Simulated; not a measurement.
# GeSe4Cu2Hg, r2SCANh: a self-consistent calculation at fixed positions

Program: an electronic-structure code (development build), plane waves with its own PAW datasets. The cell is a known structure type with other elements put in, then strained and with its atoms displaced. It was generated, and needn't be a real material.

## Input

Lengths are in Å, energies in eV and positions fractional. Keys for the starting density, mixing and convergence are left out.

```yaml
crystal:
  lattice:
    - [0.03607, 5.58221, -0.003011]
    - [5.568097, 0.03607, 0.014746]
    - [2.787641, 2.81209, -5.476311]
  atoms:
    - { symbol: Ge, position: [0.508274, 0.489045, 0.006614] }
    - { symbol: Se, position: [0.401834, 0.405578, 0.711646] }
    - { symbol: Se, position: [0.620434, 0.121173, 0.268684] }
    - { symbol: Se, position: [0.865155, 0.869539, 0.728328] }
    - { symbol: Se, position: [0.115604, 0.607658, 0.264509] }
    - { symbol: Cu, position: [0.74932, 0.264146, 0.477253] }
    - { symbol: Cu, position: [0.249723, 0.746021, 0.493324] }
    - { symbol: Hg, position: [0.001996, 0.01285, 0.980663] }
kpoints:
  mp_grid: { grid: [2, 2, 2], shift: [0, 0, 0] }
magnetization:
  spin_polarized: false
scf:
  occupations: { method: fermi_dirac }
hamiltonian:
  pseudopotentials: { kind: paw }
  xc: r2scanh
basis:
  ecutwfc: 500
```

## Result

The hybrid ran on the mesh above. Its free energy and density were then corrected to a 4×4×4 mesh, by adding the change that an r2SCAN run showed between the two meshes.

- Free energy: -53303.1213 eV per cell, -6662.8902 eV per atom (its zero depends on the PAW datasets)
- Valence electrons: 136
- k-points at the start of the run: 8
- Spin: not polarised

Electrons near each atom are the smooth valence density's integral over a sphere (radii in Å: Ge 1.40, Se 1.40, Cu 1.40, Hg 1.40). The spheres may overlap, only waves up to 11 Å⁻¹ are summed, and the values aren't ionic charges.

| Atom | Electrons |
|---|---|
| Ge 1 | 12.94 |
| Se 2 | 15.25 |
| Se 3 | 15.32 |
| Se 4 | 15.22 |
| Se 5 | 15.23 |
| Cu 6 | 18.96 |
| Cu 7 | 18.81 |
| Hg 8 | 18.77 |

Long-wave Fourier components of the smooth valence density, as its integral over the cell times exp(-iG·r), in electrons:

| h k l | d, Å | Re | Im |
|---|---|---|---|
| 0 0 1 | 5.482 | -13.7 | -1.99 |
| 1 0 1 | 4.977 | 5.93 | 1.11 |
| 0 1 0 | 4.975 | -0.02 | -0.59 |
| 1 0 0 | 4.972 | 2.90 | 3.02 |
| 0 1 1 | 4.954 | 2.88 | 0.20 |
| 1 1 1 | 3.968 | -6.14 | -3.16 |
| 1 -1 0 | 3.917 | -6.64 | -0.20 |
| 1 1 0 | 3.219 | 53.5 | 42.6 |
| 1 1 2 | 3.210 | 55.9 | -38.4 |
| 1 -1 1 | 3.194 | 50.4 | 49.3 |
| 1 -1 -1 | 3.180 | 51.0 | -47.9 |
| 0 1 -1 | 3.063 | 9.77 | -2.59 |
| 1 0 2 | 3.059 | -0.64 | 3.00 |
| 1 0 -1 | 3.056 | 4.65 | 0.48 |

This state isn't known to be the ground state.
